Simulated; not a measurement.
# SF4, PBE: a self-consistent calculation at fixed positions

Program: an electronic-structure code (development build), plane waves with its own PAW datasets. The system is an isolated atom, molecule or cluster in a periodic box.

## Input

Lengths are in Å, energies in eV and positions fractional. Keys for the starting density, mixing and convergence are left out.

```yaml
crystal:
  lattice:
    - [9.323521, 0.0, 0.0]
    - [0.0, 10.112862, 0.0]
    - [0.0, 0.0, 9.831727]
  atoms:
    - { symbol: S, position: [0.502153892, 0.499157093, 0.495887834] }
    - { symbol: F, position: [0.396481582, 0.526020489, 0.375987316] }
    - { symbol: F, position: [0.57615884, 0.634465056, 0.467885669] }
    - { symbol: F, position: [0.603518418, 0.476512171, 0.624012684] }
    - { symbol: F, position: [0.420338573, 0.365534944, 0.527670485] }
kpoints:
  mp_grid: { grid: [1, 1, 1], shift: [0.0, 0.0, 0.0] }
magnetization:
  spin_polarized: false
scf:
  occupations: { method: fermi_dirac }
  lower_state_search: "off"
hamiltonian:
  pseudopotentials: { kind: paw }
  xc: pbe
basis:
  ecutwfc: 420
```

## Result

- Free energy: -4129.4120 eV per cell, -825.8824 eV per atom (its zero depends on the PAW datasets)
- Energy extrapolated to zero smearing: -4129.3634 eV per cell
- Valence electrons: 34
- k-points at the start of the run: 1
- Spin: not polarised

Electrons near each atom are the smooth valence density's integral over a sphere (radii in Å: S 1.32, F 0.96). The spheres may overlap, only waves up to 11 Å⁻¹ are summed, and the values aren't ionic charges.

| Atom | Electrons |
|---|---|
| S 1 | 8.71 |
| F 2 | 6.81 |
| F 3 | 6.82 |
| F 4 | 6.79 |
| F 5 | 6.79 |

Long-wave Fourier components of the smooth valence density, as its integral over the cell times exp(-iG·r), in electrons:

| h k l | d, Å | Re | Im |
|---|---|---|---|
| 0 1 0 | 10.113 | -28.0 | 0.05 |
| 0 0 1 | 9.832 | -28.5 | -0.32 |
| 1 0 0 | 9.323 | -28.2 | -0.04 |
| 0 1 1 | 7.049 | 26.3 | 0.24 |
| 0 1 -1 | 7.049 | 19.6 | -0.23 |
| 1 1 0 | 6.855 | 19.6 | -0.10 |
| 1 -1 0 | 6.855 | 26.5 | 0.07 |
| 1 0 1 | 6.765 | 19.3 | 0.36 |
| 1 0 -1 | 6.765 | 28.4 | -0.24 |
| 1 1 1 | 5.623 | -13.4 | -0.19 |
| 1 1 -1 | 5.623 | -17.4 | 0.26 |
| 1 -1 1 | 5.623 | -15.2 | -0.26 |
| 1 -1 -1 | 5.623 | -30.3 | 0.17 |
| 0 2 0 | 5.056 | 14.7 | -0.09 |

This state isn't known to be the ground state.
